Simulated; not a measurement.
# K2PdS2, RPBE: a self-consistent calculation at fixed positions

Program: an electronic-structure code (development build), plane waves with its own PAW datasets. The cell is a known structure type with other elements put in, then strained and with its atoms displaced. It was generated, and needn't be a real material.

## Input

Lengths are in Å, energies in eV and positions fractional. Keys for the starting density, mixing and convergence are left out.

```yaml
crystal:
  lattice:
    - [-0.015477, 0.010749, 3.496676]
    - [4.622008, -3.481927, 1.71754]
    - [4.623954, 3.46402, -1.757937]
  atoms:
    - { symbol: K, position: [0.494497, 0.692578, 0.715165] }
    - { symbol: K, position: [0.449323, 0.364026, 0.284872] }
    - { symbol: Pd, position: [0.990685, 0.984596, 0.006973] }
    - { symbol: S, position: [0.728931, 0.771676, 0.212737] }
    - { symbol: S, position: [0.303728, 0.200535, 0.782161] }
kpoints:
  mp_grid: { grid: [6, 3, 3], shift: [0.0, 0.0, 0.5] }
magnetization:
  spin_polarized: false
scf:
  occupations: { method: gaussian, width: 0.2532 }
  lower_state_search: "off"
hamiltonian:
  pseudopotentials: { kind: paw }
  xc: rpbe
basis:
  ecutwfc: 420
```

## Result

- Free energy: -11879.4347 eV per cell, -2375.8869 eV per atom (its zero depends on the PAW datasets)
- Energy extrapolated to zero smearing: -11879.4347 eV per cell
- Valence electrons: 48
- k-points at the start of the run: 28
- Spin: not polarised

Electrons near each atom are the smooth valence density's integral over a sphere (radii in Å: K 1.40, Pd 1.40, S 1.32). The spheres may overlap, only waves up to 11 Å⁻¹ are summed, and the values aren't ionic charges.

| Atom | Electrons |
|---|---|
| K 1 | 7.89 |
| K 2 | 7.91 |
| Pd 3 | 17.72 |
| S 4 | 5.60 |
| S 5 | 5.49 |

Long-wave Fourier components of the smooth valence density, as the integral over the cell of the density times exp(-iG·r), in electrons:

| h k l | d, Å | Re | Im |
|---|---|---|---|
| 0 1 0 | 5.569 | 10.4 | 3.03 |
| 0 0 1 | 5.549 | 14.6 | -0.65 |
| 0 1 1 | 4.623 | 13.8 | 3.44 |
| 0 1 -1 | 3.478 | 17.3 | -0.54 |
| 1 0 -1 | 3.280 | 9.94 | 2.71 |
| 1 1 0 | 3.261 | 10.2 | 2.02 |
| 1 0 0 | 3.132 | 0.52 | -1.00 |
| 1 1 -1 | 3.116 | 0.37 | 2.40 |
| 0 2 1 | 2.822 | 20.4 | -1.32 |
| 0 1 2 | 2.814 | 19.6 | -1.16 |
| 0 2 0 | 2.784 | 2.42 | 2.92 |
| 0 0 2 | 2.774 | -1.80 | -1.09 |
| 1 -1 -1 | 2.604 | 14.6 | 2.12 |
| 1 0 -2 | 2.591 | 16.6 | 2.84 |

This state isn't known to be the ground state.
